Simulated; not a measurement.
# GaTiCo2, r2SCAN: a self-consistent calculation at fixed positions

Program: an electronic-structure code (development build), plane waves with its own PAW datasets. The cell is disordered. It was generated, and needn't be a real material.

## Input

Lengths are in Å, energies in eV and positions fractional. Keys for the starting density, mixing and convergence are left out.

```yaml
crystal:
  lattice:
    - [3.15195, 0.231349, 0.189343]
    - [0.312297, 4.380257, 0.447856]
    - [-0.198915, 0.085514, 3.974751]
  atoms:
    - { symbol: Ga, position: [0.491138, 0.904325, 0.893547] }
    - { symbol: Ti, position: [0.026569, 0.806811, 0.425442] }
    - { symbol: Co, position: [0.616842, 0.394158, 0.696445] }
    - { symbol: Co, position: [0.125097, 0.328121, 0.126372] }
kpoints:
  mp_grid: { grid: [6, 4, 5], shift: [0.0, 0.5, 0.5] }
magnetization:
  spin_polarized: false
scf:
  occupations: { method: gaussian, width: 0.0322 }
  lower_state_search: "off"
hamiltonian:
  pseudopotentials: { kind: paw }
  xc: r2scan
basis:
  ecutwfc: 500
```

## Result

- Free energy: -16556.2456 eV per cell, -4139.0614 eV per atom (its zero depends on the PAW datasets)
- Energy extrapolated to zero smearing: -16556.2437 eV per cell
- Valence electrons: 59
- k-points at the start of the run: 60
- Spin: not polarised

Electrons near each atom are the smooth valence density's integral over a sphere (radii in Å: Ga 1.40, Ti 1.40, Co 1.39). The spheres may overlap, only waves up to 11 Å⁻¹ are summed, and the values aren't ionic charges.

| Atom | Electrons |
|---|---|
| Ga 1 | 12.57 |
| Ti 2 | 11.13 |
| Co 3 | 16.87 |
| Co 4 | 16.76 |

Long-wave Fourier components of the smooth valence density, as the integral over the cell of the density times exp(-iG·r), in electrons:

| h k l | d, Å | Re | Im |
|---|---|---|---|
| 0 1 0 | 4.334 | -6.33 | -7.21 |
| 0 0 1 | 3.952 | 5.53 | 5.74 |
| 1 0 0 | 3.131 | -2.41 | -2.28 |
| 0 1 1 | 3.110 | 2.08 | -9.18 |
| 0 1 -1 | 2.762 | 3.44 | -5.28 |
| 1 1 0 | 2.739 | -3.00 | -3.82 |
| 1 0 -1 | 2.462 | 9.63 | 13.7 |
| 1 0 1 | 2.446 | -16.2 | -28.6 |
| 1 -1 0 | 2.376 | -0.55 | -1.97 |
| 1 1 1 | 2.328 | -14.5 | 2.32 |
| 1 1 -1 | 2.181 | -20.6 | -21.3 |
| 0 2 0 | 2.167 | -4.54 | 28.6 |
| 1 -1 -1 | 2.102 | -15.6 | 22.0 |
| 0 2 1 | 2.003 | -4.98 | 13.9 |

This state isn't known to be the ground state. Spin polarisation was switched off, and a magnetic state may lie much lower.
